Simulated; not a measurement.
# K4Zr2, PBE: a self-consistent calculation at fixed positions

Program: an electronic-structure code (development build), plane waves with its own PAW datasets. The cell matches entry 2310733 of the Crystallography Open Database, at 1.022 times its volume per atom.

## Input

Lengths are in Å, energies in eV and positions fractional. Keys for the starting density, mixing and convergence are left out.

```yaml
crystal:
  lattice:
    - [3.323741, 5.75108, 0.0]
    - [3.323741, -5.75108, 0.0]
    - [0.0, 0.0, -7.010073]
  atoms:
    - { symbol: K, position: [0.6667, 0.3333, 0.75] }
    - { symbol: K, position: [0.3333, 0.6667, 0.25] }
    - { symbol: Zr, position: [0.3333, 0.6667, 0.75] }
    - { symbol: Zr, position: [0.6667, 0.3333, 0.25] }
    - { symbol: K, position: [0.0, 0.0, 0.0] }
    - { symbol: K, position: [0.0, 0.0, 0.5] }
kpoints:
  mp_grid: { grid: [3, 3, 3], shift: [0.0, 0.0, 0.5] }
magnetization:
  spin_polarized: false
scf:
  occupations: { method: fermi_dirac, width: 0.1293 }
  lower_state_search: "off"
hamiltonian:
  pseudopotentials: { kind: paw }
  xc: pbe
basis:
  ecutwfc: 420
```

## Result

- Free energy: -14510.5677 eV per cell, -2418.4280 eV per atom (its zero depends on the PAW datasets)
- Energy extrapolated to zero smearing: -14510.1454 eV per cell
- Valence electrons: 60
- k-points at the start of the run: 8
- Spin: not polarised

Electrons near each atom are the smooth valence density's integral over a sphere (radii in Å: K 1.40, Zr 1.40). The spheres may overlap, only waves up to 11 Å⁻¹ are summed, and the values aren't ionic charges.

| Atom | Electrons |
|---|---|
| K 1 | 7.87 |
| K 2 | 7.87 |
| Zr 3 | 9.76 |
| Zr 4 | 9.76 |
| K 5 | 7.83 |
| K 6 | 7.83 |

Long-wave Fourier components of the smooth valence density, as its integral over the cell times exp(-iG·r), in electrons:

| h k l | d, Å | Re | Im |
|---|---|---|---|
| 0 1 0 | 5.755 | -2.28 | 0.00 |
| 1 0 0 | 5.755 | -2.28 | 0.00 |
| 1 -1 0 | 5.751 | -2.30 | 0.00 |
| 0 1 1 | 4.448 | -2.90 | 0.00 |
| 0 1 -1 | 4.448 | 2.90 | 0.00 |
| 1 0 1 | 4.448 | 2.90 | 0.00 |
| 1 0 -1 | 4.448 | -2.90 | 0.00 |
| 1 -1 1 | 4.446 | -2.90 | 0.00 |
| 1 -1 -1 | 4.446 | 2.90 | 0.00 |
| 0 0 2 | 3.505 | -13.3 | 0.00 |
| 1 1 0 | 3.324 | 34.7 | 0.00 |
| 1 -2 0 | 3.321 | 34.7 | 0.00 |
| 2 -1 0 | 3.321 | 34.7 | 0.00 |
| 0 1 2 | 2.994 | 20.9 | 0.00 |

This state isn't known to be the ground state.
